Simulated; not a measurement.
# In2Fe2O6, r2SCAN: a self-consistent calculation at fixed positions

Program: an electronic-structure code (development build), plane waves with its own PAW datasets. The cell is a slab in vacuum. It was generated, and needn't be a real material.

## Input

Lengths are in Å, energies in eV and positions fractional. Keys for the starting density, mixing and convergence are left out.

```yaml
crystal:
  lattice:
    - [13.009406, 0.0, 0.0]
    - [-0.519686, -3.404492, 0.0]
    - [0.0, 0.0, 19.11286433]
  atoms:
    - { symbol: In, position: [0.995268, 0.083048, 0.44472664] }
    - { symbol: In, position: [0.475913, 0.302617, 0.52143226] }
    - { symbol: Fe, position: [0.227225, 0.638039, 0.5311786], spin: 4.0 }
    - { symbol: Fe, position: [0.730088, 0.886139, 0.50078839], spin: 4.0 }
    - { symbol: O, position: [0.067272, 0.588409, 0.51287472] }
    - { symbol: O, position: [0.571627, 0.883636, 0.47806689] }
    - { symbol: O, position: [0.3762, 0.716121, 0.5538471] }
    - { symbol: O, position: [0.891562, 0.991374, 0.52913435] }
    - { symbol: O, position: [0.231465, 0.185605, 0.47822059] }
    - { symbol: O, position: [0.705243, 0.416208, 0.55527336] }
kpoints:
  mp_grid: { grid: [2, 5, 1], shift: [0.0, 0.0, 0.0] }
magnetization:
  spin_polarized: true
scf:
  occupations: { method: fermi_dirac }
hamiltonian:
  pseudopotentials: { kind: paw }
  xc: r2scan
efield:
  axis: 3
  dipole_correction: true
  amplitude: -0.047
basis:
  ecutwfc: 500
```

## Result

- Free energy: -23596.7860 eV per cell, -2359.6786 eV per atom (its zero depends on the PAW datasets)
- Energy extrapolated to zero smearing: -23596.7349 eV per cell
- Valence electrons: 94
- k-points at the start of the run: 6
- Spin: collinear
- Total spin moment of the cell: about -1.2 μB

Electrons near each atom are the smooth valence density's integral over a sphere (radii in Å: In 1.40, Fe 1.40, O 0.95). The spheres may overlap, only waves up to 11 Å⁻¹ are summed, and the values aren't ionic charges. The spin moments are the program's own, from other spheres that don't overlap.

| Atom | Electrons | Spin moment, μB |
|---|---|---|
| In 1 | 11.30 | 0.00 |
| In 2 | 11.19 | 0.00 |
| Fe 3 | 15.40 | 3.51 |
| Fe 4 | 15.14 | -3.62 |
| O 5 | 5.49 | -0.06 |
| O 6 | 5.55 | -0.11 |
| O 7 | 5.61 | 0.09 |
| O 8 | 5.41 | -0.73 |
| O 9 | 5.56 | 0.38 |
| O 10 | 5.50 | -0.64 |

Long-wave Fourier components of the smooth valence density, as its integral over the cell times exp(-iG·r), in electrons:

| h k l | d, Å | Re | Im |
|---|---|---|---|
| 0 0 1 | 19.113 | -90.8 | 4.54 |
| 1 0 0 | 12.860 | -0.02 | -1.90 |
| 1 0 1 | 10.670 | 1.97 | -3.57 |
| 1 0 -1 | 10.670 | -1.19 | 7.06 |
| 0 0 2 | 9.556 | 81.9 | -8.83 |
| 1 0 2 | 7.670 | -4.44 | 8.18 |
| 1 0 -2 | 7.670 | 1.67 | -10.8 |
| 2 0 0 | 6.430 | -7.79 | -5.49 |
| 0 0 3 | 6.371 | -68.9 | 12.6 |
| 2 0 1 | 6.095 | 6.22 | -0.24 |
| 2 0 -1 | 6.095 | 9.92 | 11.5 |
| 1 0 3 | 5.709 | 7.00 | -11.2 |
| 1 0 -3 | 5.709 | -1.70 | 12.2 |
| 2 0 2 | 5.335 | -5.27 | 4.64 |

This state isn't known to be the ground state.
